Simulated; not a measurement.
# O4K2F2S2, r2SCAN: a self-consistent calculation at fixed positions

Program: an electronic-structure code (development build), plane waves with its own PAW datasets. The cell is disordered. It was generated, and needn't be a real material.

## Input

Lengths are in Å, energies in eV and positions fractional. Keys for the starting density, mixing and convergence are left out.

```yaml
crystal:
  lattice:
    - [5.028691, 0.466016, 0.357469]
    - [-0.853309, 6.027226, -0.076276]
    - [-0.002557, -0.039935, 6.527426]
  atoms:
    - { symbol: O, position: [0.624186, 0.971104, 0.77669] }
    - { symbol: O, position: [0.117308, 0.520292, 0.284792] }
    - { symbol: O, position: [0.827713, 0.550785, 0.700344] }
    - { symbol: O, position: [0.78898, 0.722821, 0.322345] }
    - { symbol: K, position: [0.072815, 0.212861, 0.936783] }
    - { symbol: K, position: [0.300922, 0.96118, 0.414537] }
    - { symbol: F, position: [0.608297, 0.520998, 0.022721] }
    - { symbol: F, position: [0.012269, 0.751523, 0.072502] }
    - { symbol: S, position: [0.494167, 0.469013, 0.476091] }
    - { symbol: S, position: [0.32982, 0.689385, 0.832225] }
kpoints:
  mp_grid: { grid: [4, 3, 3], shift: [0.5, 0.5, 0.5] }
magnetization:
  spin_polarized: false
scf:
  occupations: { method: fermi_dirac }
  lower_state_search: "off"
hamiltonian:
  pseudopotentials: { kind: paw }
  xc: r2scan
basis:
  ecutwfc: 500
```

## Result

- Free energy: -8770.6732 eV per cell, -877.0673 eV per atom (its zero depends on the PAW datasets)
- Energy extrapolated to zero smearing: -8770.5143 eV per cell
- Valence electrons: 68
- k-points at the start of the run: 18
- Spin: not polarised

Electrons near each atom are the smooth valence density's integral over a sphere (radii in Å: O 0.95, K 1.40, F 0.96, S 1.32). The spheres may overlap, only waves up to 11 Å⁻¹ are summed, and the values aren't ionic charges.

| Atom | Electrons |
|---|---|
| O 1 | 5.27 |
| O 2 | 5.22 |
| O 3 | 5.21 |
| O 4 | 5.19 |
| K 5 | 7.79 |
| K 6 | 7.81 |
| F 7 | 6.52 |
| F 8 | 6.55 |
| S 9 | 4.74 |
| S 10 | 4.65 |

Long-wave Fourier components of the smooth valence density, as its integral over the cell times exp(-iG·r), in electrons:

| h k l | d, Å | Re | Im |
|---|---|---|---|
| 0 0 1 | 6.511 | 6.18 | -0.87 |
| 0 1 0 | 6.080 | -10.4 | 14.6 |
| 1 0 0 | 5.045 | 3.06 | 0.40 |
| 0 1 -1 | 4.478 | -8.86 | -4.91 |
| 0 1 1 | 4.410 | 2.49 | 2.77 |
| 1 0 1 | 4.128 | 1.89 | -3.45 |
| 1 -1 0 | 3.977 | 3.32 | -7.49 |
| 1 0 -1 | 3.861 | 13.1 | 8.17 |
| 1 1 0 | 3.794 | -6.44 | -6.20 |
| 1 -1 1 | 3.495 | -2.06 | 0.56 |
| 1 1 1 | 3.340 | 10.9 | 1.27 |
| 1 -1 -1 | 3.301 | 12.7 | 6.56 |
| 0 0 2 | 3.256 | 1.70 | 9.98 |
| 1 1 -1 | 3.220 | -0.29 | -0.37 |

This state isn't known to be the ground state.
